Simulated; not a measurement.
# Hf2Au, r2SCAN: a self-consistent calculation at fixed positions

Program: an electronic-structure code (development build), plane waves with its own PAW datasets. The cell is strained, with displaced atoms. It was generated, and needn't be a real material.

## Input

Lengths are in Å, energies in eV and positions fractional. Keys for the starting density, mixing and convergence are left out.

```yaml
crystal:
  lattice:
    - [-0.052423, 3.190633, -0.118678]
    - [3.286492, -0.052423, 0.080488]
    - [1.472475, 1.782256, -5.768623]
  atoms:
    - { symbol: Hf, position: [0.364614, 0.325214, 0.341001] }
    - { symbol: Hf, position: [0.694714, 0.686217, 0.643607] }
    - { symbol: Au, position: [0.01484, 0.017971, 0.003796] }
kpoints:
  mp_grid: { grid: [6, 6, 3], shift: [0.0, 0.0, 0.0] }
magnetization:
  spin_polarized: false
scf:
  occupations: { method: fermi_dirac }
  lower_state_search: "off"
hamiltonian:
  pseudopotentials: { kind: paw }
  xc: r2scan
basis:
  ecutwfc: 500
```

## Result

- Free energy: -44630.4816 eV per cell, -14876.8272 eV per atom (its zero depends on the PAW datasets)
- Energy extrapolated to zero smearing: -44630.4682 eV per cell
- Valence electrons: 71
- k-points at the start of the run: 56
- Spin: not polarised

Electrons near each atom are the smooth valence density's integral over a sphere (radii in Å: Hf 1.40, Au 1.40). The spheres may overlap, only waves up to 11 Å⁻¹ are summed, and the values aren't ionic charges.

| Atom | Electrons |
|---|---|
| Hf 1 | 24.11 |
| Hf 2 | 24.07 |
| Au 3 | 17.93 |

Long-wave Fourier components of the smooth valence density, as the integral over the cell of the density times exp(-iG·r), in electrons:

| h k l | d, Å | Re | Im |
|---|---|---|---|
| 0 0 1 | 5.733 | -10.2 | -1.69 |
| 0 1 0 | 3.196 | -2.94 | -0.87 |
| 1 0 1 | 3.126 | -2.19 | 0.57 |
| 0 1 1 | 3.116 | -5.44 | -1.88 |
| 1 0 0 | 3.011 | -5.64 | 2.18 |
| 0 0 2 | 2.866 | 0.53 | -1.59 |
| 0 1 -1 | 2.551 | 40.0 | -3.43 |
| 1 0 2 | 2.539 | 39.7 | -4.07 |
| 0 1 2 | 2.433 | 38.6 | 0.28 |
| 1 0 -1 | 2.362 | 36.9 | -7.29 |
| 1 -1 0 | 2.320 | 36.6 | -4.04 |
| 1 1 1 | 2.252 | 35.3 | -6.68 |
| 1 -1 1 | 2.218 | -9.42 | 1.78 |
| 1 1 2 | 2.110 | -7.78 | -0.01 |

This state isn't known to be the ground state.
